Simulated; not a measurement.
# FeCd2CoCeGe3, r2SCAN: a self-consistent calculation at fixed positions

Program: an electronic-structure code (development build), plane waves with its own PAW datasets. The cell is a stack of two films. It was generated, and needn't be a real material.

## Input

Lengths are in Å, energies in eV and positions fractional. Keys for the starting density, mixing and convergence are left out.

```yaml
crystal:
  lattice:
    - [3.878522, -0.081185, -0.030219]
    - [2.061051, -5.729613, -0.017594]
    - [-0.058914, 0.003229, 7.54782]
  atoms:
    - { symbol: Fe, position: [0.141647, 0.131096, 0.353702] }
    - { symbol: Cd, position: [0.461493, 0.451881, 0.235119] }
    - { symbol: Cd, position: [0.777834, 0.860974, 0.074821] }
    - { symbol: Co, position: [0.619204, 0.400862, 0.894307] }
    - { symbol: Ce, position: [0.971335, 0.547248, 0.491533] }
    - { symbol: Ge, position: [0.411395, 0.787446, 0.746102] }
    - { symbol: Ge, position: [0.143921, 0.248331, 0.943951] }
    - { symbol: Ge, position: [0.778073, 0.092099, 0.642221] }
kpoints:
  mp_grid: { grid: [5, 3, 3], shift: [0.5, 0.0, 0.0] }
magnetization:
  spin_polarized: false
scf:
  occupations: { method: fermi_dirac }
  lower_state_search: standard
hamiltonian:
  pseudopotentials: { kind: paw }
  xc: r2scan
basis:
  ecutwfc: 500
```

## Result

- Free energy: -45647.2752 eV per cell, -5705.9094 eV per atom (its zero depends on the PAW datasets)
- Energy extrapolated to zero smearing: -45647.1346 eV per cell
- Valence electrons: 127
- k-points at the start of the run: 23
- Spin: not polarised

Electrons near each atom are the smooth valence density's integral over a sphere (radii in Å: Fe 1.40, Cd 1.40, Co 1.39, Ce 1.40, Ge 1.40). The spheres may overlap, only waves up to 11 Å⁻¹ are summed, and the values aren't ionic charges.

| Atom | Electrons |
|---|---|
| Fe 1 | 15.36 |
| Cd 2 | 18.98 |
| Cd 3 | 18.59 |
| Co 4 | 17.16 |
| Ce 5 | 9.48 |
| Ge 6 | 12.95 |
| Ge 7 | 13.43 |
| Ge 8 | 12.81 |

Long-wave Fourier components of the smooth valence density, as its integral over the cell times exp(-iG·r), in electrons:

| h k l | d, Å | Re | Im |
|---|---|---|---|
| 0 0 1 | 7.547 | 15.5 | -1.86 |
| 0 1 0 | 5.685 | -3.50 | -16.0 |
| 0 1 -1 | 4.542 | -1.86 | -6.16 |
| 0 1 1 | 4.540 | -10.0 | 7.61 |
| 0 0 2 | 3.774 | -4.72 | 7.35 |
| 1 1 0 | 3.717 | 11.5 | -3.35 |
| 1 0 0 | 3.622 | -8.81 | 8.39 |
| 1 1 -1 | 3.354 | -12.4 | -2.27 |
| 1 1 1 | 3.315 | 7.73 | 13.1 |
| 1 0 -1 | 3.284 | -1.74 | 15.2 |
| 1 0 1 | 3.247 | -21.0 | 5.69 |
| 0 1 -2 | 3.145 | -20.2 | 12.1 |
| 0 1 2 | 3.143 | 30.1 | -20.0 |
| 0 2 0 | 2.843 | 0.68 | 14.1 |

This state isn't known to be the ground state.
